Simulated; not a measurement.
# Nb4Ni4Ge4, a composed functional: a self-consistent calculation at fixed positions

Program: an electronic-structure code (development build), plane waves with its own PAW datasets. The cell is strained, with displaced atoms. It was generated, and needn't be a real material.

## Input

Lengths are in Å, energies in eV and positions fractional. Keys for the starting density, mixing and convergence are left out.

```yaml
crystal:
  lattice:
    - [6.19746, 0.069714, 0.025075]
    - [0.041629, 3.687996, 0.01082]
    - [0.028675, 0.020722, 7.261156]
  atoms:
    - { symbol: Nb, position: [0.013974, 0.293377, 0.655035] }
    - { symbol: Nb, position: [0.450082, 0.764116, 0.191193] }
    - { symbol: Nb, position: [0.497699, 0.250076, 0.830288] }
    - { symbol: Nb, position: [0.98481, 0.782183, 0.328584] }
    - { symbol: Ni, position: [0.160058, 0.235267, 0.062574] }
    - { symbol: Ni, position: [0.342959, 0.758151, 0.57975] }
    - { symbol: Ni, position: [0.709492, 0.221889, 0.413452] }
    - { symbol: Ni, position: [0.830196, 0.669713, 0.937124] }
    - { symbol: Ge, position: [0.299317, 0.275641, 0.396479] }
    - { symbol: Ge, position: [0.23411, 0.798349, 0.862253] }
    - { symbol: Ge, position: [0.758795, 0.242997, 0.140921] }
    - { symbol: Ge, position: [0.706519, 0.708047, 0.63143] }
kpoints:
  mp_grid: { grid: [3, 5, 3], shift: [0.5, 0.5, 0.5] }
magnetization:
  spin_polarized: false
scf:
  occupations: { method: fermi_dirac }
  lower_state_search: "off"
hamiltonian:
  pseudopotentials: { kind: paw }
  xc: { exchange: rpw86, correlation: pbe }
basis:
  ecutwfc: 420
```

## Result

- Free energy: -59143.7697 eV per cell, -4928.6475 eV per atom (its zero depends on the PAW datasets)
- Energy extrapolated to zero smearing: -59143.6567 eV per cell
- Valence electrons: 180
- k-points at the start of the run: 23
- Spin: not polarised

Electrons near each atom are the smooth valence density's integral over a sphere (radii in Å: Nb 1.40, Ni 1.38, Ge 1.40). The spheres may overlap, only waves up to 11 Å⁻¹ are summed, and the values aren't ionic charges.

| Atom | Electrons |
|---|---|
| Nb 1 | 11.51 |
| Nb 2 | 11.47 |
| Nb 3 | 11.53 |
| Nb 4 | 11.48 |
| Ni 5 | 18.05 |
| Ni 6 | 18.38 |
| Ni 7 | 18.52 |
| Ni 8 | 17.97 |
| Ge 9 | 13.72 |
| Ge 10 | 13.90 |
| Ge 11 | 13.98 |
| Ge 12 | 13.68 |

Long-wave Fourier components of the smooth valence density, as the integral over the cell of the density times exp(-iG·r), in electrons:

| h k l | d, Å | Re | Im |
|---|---|---|---|
| 0 0 1 | 7.261 | -2.74 | -0.36 |
| 1 0 0 | 6.196 | -1.23 | -0.54 |
| 1 0 1 | 4.732 | 19.7 | -3.75 |
| 1 0 -1 | 4.695 | 8.52 | 1.51 |
| 0 1 0 | 3.687 | -3.12 | -2.20 |
| 0 0 2 | 3.630 | 16.0 | 1.05 |
| 0 1 1 | 3.295 | -28.9 | -8.02 |
| 0 1 -1 | 3.280 | 25.2 | 5.52 |
| 1 1 0 | 3.200 | 0.93 | -13.3 |
| 1 0 2 | 3.143 | 2.63 | -0.96 |
| 1 -1 0 | 3.138 | -7.27 | -4.16 |
| 1 0 -2 | 3.122 | 8.83 | -2.78 |
| 2 0 0 | 3.098 | -40.4 | 9.45 |
| 1 1 1 | 2.938 | -5.95 | -13.2 |

This state isn't known to be the ground state. Spin polarisation was switched off, and a magnetic state may lie much lower.
